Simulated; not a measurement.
# N8, a composed functional: a self-consistent calculation at fixed positions

Program: an electronic-structure code (development build), plane waves with its own PAW datasets. The cell is strained, with displaced atoms. It was generated, and needn't be a real material.

## Input

Lengths are in Å, energies in eV and positions fractional. Keys for the starting density, mixing and convergence are left out.

```yaml
crystal:
  lattice:
    - [5.64271677, -0.00035486, -0.00110667]
    - [-0.00035486, 5.64682734, -0.00024257]
    - [-0.00110667, -0.00024257, 5.65401121]
  atoms:
    - { symbol: "N", position: [0.05153587, 0.05739774, 0.05642933] }
    - { symbol: "N", position: [0.43944176, 0.94973607, 0.55733208] }
    - { symbol: "N", position: [0.55463321, 0.44363385, 0.94089345] }
    - { symbol: "N", position: [0.94800092, 0.55627481, 0.44183945] }
    - { symbol: "N", position: [0.95303922, 0.95146098, 0.94752967] }
    - { symbol: "N", position: [0.55348148, 0.06432287, 0.44262871] }
    - { symbol: "N", position: [0.446005, 0.56195914, 0.05255355] }
    - { symbol: "N", position: [0.04543915, 0.44401729, 0.55531596] }
kpoints:
  mp_grid: { grid: [3, 3, 3], shift: [0.5, 0.5, 0.5] }
magnetization:
  spin_polarized: false
scf:
  occupations: { method: fermi_dirac }
  lower_state_search: "off"
hamiltonian:
  pseudopotentials: { kind: paw }
  xc: { exchange: r2scan, correlation: pbesol }
basis:
  ecutwfc: 500
```

## Result

- Free energy: -3086.3989 eV per cell, -385.7999 eV per atom (its zero depends on the PAW datasets)
- Energy extrapolated to zero smearing: -3086.3989 eV per cell
- Valence electrons: 40
- k-points at the start of the run: 14
- Spin: not polarised

Electrons near each atom are the smooth valence density's integral over a sphere (radii in Å: N 1.02). The spheres may overlap, only waves up to 11 Å⁻¹ are summed, and the values aren't ionic charges.

| Atom | Electrons |
|---|---|
| N 1 | 5.86 |
| N 2 | 5.47 |
| N 3 | 5.52 |
| N 4 | 5.72 |
| N 5 | 5.86 |
| N 6 | 5.47 |
| N 7 | 5.52 |
| N 8 | 5.72 |

Long-wave Fourier components of the smooth valence density, as its integral over the cell times exp(-iG·r), in electrons:

| h k l | d, Å | Re | Im |
|---|---|---|---|
| 0 0 1 | 5.654 | 0.08 | -0.01 |
| 0 1 0 | 5.647 | 0.10 | -0.44 |
| 1 0 0 | 5.643 | 0.28 | -0.11 |
| 0 1 -1 | 3.996 | 0.12 | 0.37 |
| 0 1 1 | 3.995 | 0.29 | 0.15 |
| 1 0 -1 | 3.995 | -0.12 | 0.15 |
| 1 0 1 | 3.993 | 0.05 | -0.31 |
| 1 -1 0 | 3.992 | -0.22 | -0.45 |
| 1 1 0 | 3.991 | 0.37 | -0.44 |
| 1 -1 -1 | 3.261 | 22.7 | 0.66 |
| 1 1 -1 | 3.261 | 22.7 | -0.46 |
| 1 -1 1 | 3.261 | 23.0 | 0.77 |
| 1 1 1 | 3.260 | 23.1 | -0.14 |
| 0 0 2 | 2.827 | 18.5 | 0.16 |

This state isn't known to be the ground state.
